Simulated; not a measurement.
# Tl2K2O2, BLYP: a self-consistent calculation at fixed positions

Program: an electronic-structure code (development build), plane waves with its own PAW datasets. The cell is strained, with displaced atoms. It was generated, and needn't be a real material.

## Input

Lengths are in Å, energies in eV and positions fractional. Keys for the starting density, mixing and convergence are left out.

```yaml
crystal:
  lattice:
    - [0.019808, 3.434435, -0.086691]
    - [6.226912, -1.682017, -0.137394]
    - [1.89962, 0.154064, -6.1981]
  atoms:
    - { symbol: Tl, position: [0.346975, 0.679169, 0.859773] }
    - { symbol: Tl, position: [0.677993, 0.308557, 0.127817] }
    - { symbol: K, position: [0.133749, 0.295641, 0.632199] }
    - { symbol: K, position: [0.830977, 0.765534, 0.334958] }
    - { symbol: O, position: [0.734317, 0.499176, 0.770561] }
    - { symbol: O, position: [0.310978, 0.512253, 0.266227] }
kpoints:
  mp_grid: { grid: [6, 3, 3], shift: [0.5, 0.0, 0.5] }
magnetization:
  spin_polarized: false
scf:
  occupations: { method: cold, width: 0.0716 }
  lower_state_search: "off"
hamiltonian:
  pseudopotentials: { kind: paw }
  xc: blyp
basis:
  ecutwfc: 420
```

## Result

- Free energy: -27168.8125 eV per cell, -4528.1354 eV per atom (its zero depends on the PAW datasets)
- Energy extrapolated to zero smearing: -27168.8125 eV per cell
- Valence electrons: 56
- k-points at the start of the run: 27
- Spin: not polarised

Electrons near each atom are the smooth valence density's integral over a sphere (radii in Å: Tl 1.40, K 1.40, O 0.95). The spheres may overlap, only waves up to 11 Å⁻¹ are summed, and the values aren't ionic charges.

| Atom | Electrons |
|---|---|
| Tl 1 | 11.47 |
| Tl 2 | 11.40 |
| K 3 | 8.01 |
| K 4 | 7.98 |
| O 5 | 5.70 |
| O 6 | 5.62 |

Long-wave Fourier components of the smooth valence density, as the integral over the cell of the density times exp(-iG·r), in electrons:

| h k l | d, Å | Re | Im |
|---|---|---|---|
| 0 0 1 | 6.135 | 5.75 | -0.41 |
| 0 1 0 | 5.910 | -21.2 | 0.37 |
| 0 1 1 | 5.162 | -6.83 | -2.53 |
| 0 1 -1 | 3.704 | -1.65 | 2.53 |
| 1 -1 0 | 3.299 | 0.70 | 3.36 |
| 1 0 0 | 3.292 | -3.67 | 1.62 |
| 0 1 2 | 3.169 | -13.4 | -4.07 |
| 1 0 1 | 3.080 | -1.28 | 2.81 |
| 0 2 1 | 3.075 | 4.47 | -1.07 |
| 0 0 2 | 3.067 | -13.8 | 1.41 |
| 1 -1 -1 | 2.959 | -5.49 | -0.35 |
| 0 2 0 | 2.955 | -9.68 | 2.33 |
| 1 -1 1 | 2.855 | -13.2 | -4.59 |
| 1 0 -1 | 2.750 | -13.3 | 1.14 |

This state isn't known to be the ground state.
